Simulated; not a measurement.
# Pt4Lu4Pb2, PBE: a self-consistent calculation at fixed positions

Program: an electronic-structure code (development build), plane waves with its own PAW datasets. The cell is a known structure type with other elements put in, then strained and with its atoms displaced. It was generated, and needn't be a real material.

## Input

Lengths are in Å, energies in eV and positions fractional. Keys for the starting density, mixing and convergence are left out.

```yaml
crystal:
  lattice:
    - [8.034524, -0.203441, 0.19848]
    - [-0.203441, 7.965983, 0.028922]
    - [0.091846, 0.013383, 3.64509]
  atoms:
    - { symbol: Pt, position: [0.370285, 0.874134, 0.017655] }
    - { symbol: Pt, position: [0.139673, 0.364769, 0.028039] }
    - { symbol: Pt, position: [0.620076, 0.123707, 0.031538] }
    - { symbol: Pt, position: [0.879182, 0.623451, 0.990733] }
    - { symbol: Lu, position: [0.161826, 0.67237, 0.503153] }
    - { symbol: Lu, position: [0.338497, 0.196911, 0.498669] }
    - { symbol: Lu, position: [0.843313, 0.347275, 0.492948] }
    - { symbol: Lu, position: [0.665169, 0.835413, 0.458634] }
    - { symbol: Pb, position: [0.008487, 0.012083, 0.01988] }
    - { symbol: Pb, position: [0.495173, 0.498137, 0.969734] }
kpoints:
  mp_grid: { grid: [3, 3, 5], shift: [0.0, 0.0, 0.0] }
magnetization:
  spin_polarized: false
scf:
  occupations: { method: fermi_dirac }
  lower_state_search: "off"
hamiltonian:
  pseudopotentials: { kind: paw }
  xc: pbe
basis:
  ecutwfc: 420
```

## Result

- Free energy: -132843.5807 eV per cell, -13284.3581 eV per atom (its zero depends on the PAW datasets)
- Energy extrapolated to zero smearing: -132843.4549 eV per cell
- Valence electrons: 200
- k-points at the start of the run: 23
- Spin: not polarised

Electrons near each atom are the smooth valence density's integral over a sphere (radii in Å: Pt 1.40, Lu 1.40, Pb 1.40). The spheres may overlap, only waves up to 11 Å⁻¹ are summed, and the values aren't ionic charges.

| Atom | Electrons |
|---|---|
| Pt 1 | 16.96 |
| Pt 2 | 17.04 |
| Pt 3 | 16.97 |
| Pt 4 | 16.99 |
| Lu 5 | 22.85 |
| Lu 6 | 22.89 |
| Lu 7 | 22.84 |
| Lu 8 | 22.80 |
| Pb 9 | 12.01 |
| Pb 10 | 12.05 |

Long-wave Fourier components of the smooth valence density, as its integral over the cell times exp(-iG·r), in electrons:

| h k l | d, Å | Re | Im |
|---|---|---|---|
| 1 0 0 | 8.019 | 0.16 | -3.27 |
| 0 1 0 | 7.958 | -4.11 | -2.29 |
| 1 -1 0 | 5.799 | -26.0 | -0.25 |
| 1 1 0 | 5.510 | -32.5 | 3.12 |
| 2 0 0 | 4.010 | -17.4 | 0.76 |
| 0 2 0 | 3.979 | -25.1 | 5.98 |
| 2 -1 0 | 3.657 | -21.6 | -6.42 |
| 0 0 1 | 3.642 | -7.02 | -10.4 |
| 1 -2 0 | 3.639 | 18.4 | 12.4 |
| 2 1 0 | 3.509 | 25.0 | -8.28 |
| 1 2 0 | 3.494 | -13.9 | 6.58 |
| 1 0 1 | 3.380 | 1.92 | -0.12 |
| 0 1 1 | 3.323 | 4.51 | -6.54 |
| 0 1 -1 | 3.300 | 4.42 | 6.40 |

This state isn't known to be the ground state.
